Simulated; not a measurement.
# WRe, r2SCAN: a self-consistent calculation at fixed positions

Program: an electronic-structure code (development build), plane waves with its own PAW datasets. The cell is a known structure type with other elements put in, at an estimated volume. It was generated, and needn't be a real material.

## Input

Lengths are in Å, energies in eV and positions fractional. Keys for the starting density, mixing and convergence are left out.

```yaml
crystal:
  lattice:
    - [1.59359921, 2.7601902, 0.0]
    - [-1.59359921, 2.7601902, 0.0]
    - [0.0, 0.0, 3.11562897]
  atoms:
    - { symbol: W, position: [0.0, 0.0, 0.0] }
    - { symbol: Re, position: [0.6667, 0.6666, 0.5] }
kpoints:
  mp_grid: { grid: [6, 6, 6], shift: [0.0, 0.0, 0.5] }
magnetization:
  spin_polarized: false
scf:
  occupations: { method: cold, width: 0.1649 }
  lower_state_search: "off"
hamiltonian:
  pseudopotentials: { kind: paw }
  xc: r2scan
basis:
  ecutwfc: 500
```

## Result

- Free energy: -21274.2881 eV per cell, -10637.1441 eV per atom (its zero depends on the PAW datasets)
- Energy extrapolated to zero smearing: -21274.2862 eV per cell
- Valence electrons: 29
- k-points at the start of the run: 39
- Spin: not polarised

Electrons near each atom are the smooth valence density's integral over a sphere (radii in Å: W 1.40, Re 1.40). The spheres may overlap, only waves up to 11 Å⁻¹ are summed, and the values aren't ionic charges.

| Atom | Electrons |
|---|---|
| W 1 | 13.63 |
| Re 2 | 14.80 |

Long-wave Fourier components of the smooth valence density, as its integral over the cell times exp(-iG·r), in electrons:

| h k l | d, Å | Re | Im |
|---|---|---|---|
| 0 0 1 | 3.116 | -0.93 | 0.00 |
| 0 1 0 | 2.760 | 2.96 | 6.59 |
| 1 0 0 | 2.760 | 2.96 | 6.59 |
| 1 1 0 | 2.760 | 2.96 | -6.59 |
| 0 1 1 | 2.066 | 6.61 | -4.20 |
| 0 1 -1 | 2.066 | 6.61 | -4.20 |
| 1 0 1 | 2.066 | 6.60 | -4.20 |
| 1 0 -1 | 2.066 | 6.60 | -4.20 |
| 1 1 1 | 2.066 | 6.60 | 4.20 |
| 1 1 -1 | 2.066 | 6.60 | 4.20 |
| 1 2 0 | 1.594 | 4.89 | 0.00 |
| 1 -1 0 | 1.594 | 4.89 | 0.00 |
| 2 1 0 | 1.594 | 4.89 | 0.00 |
| 0 0 2 | 1.558 | 4.44 | 0.00 |

This state isn't known to be the ground state.
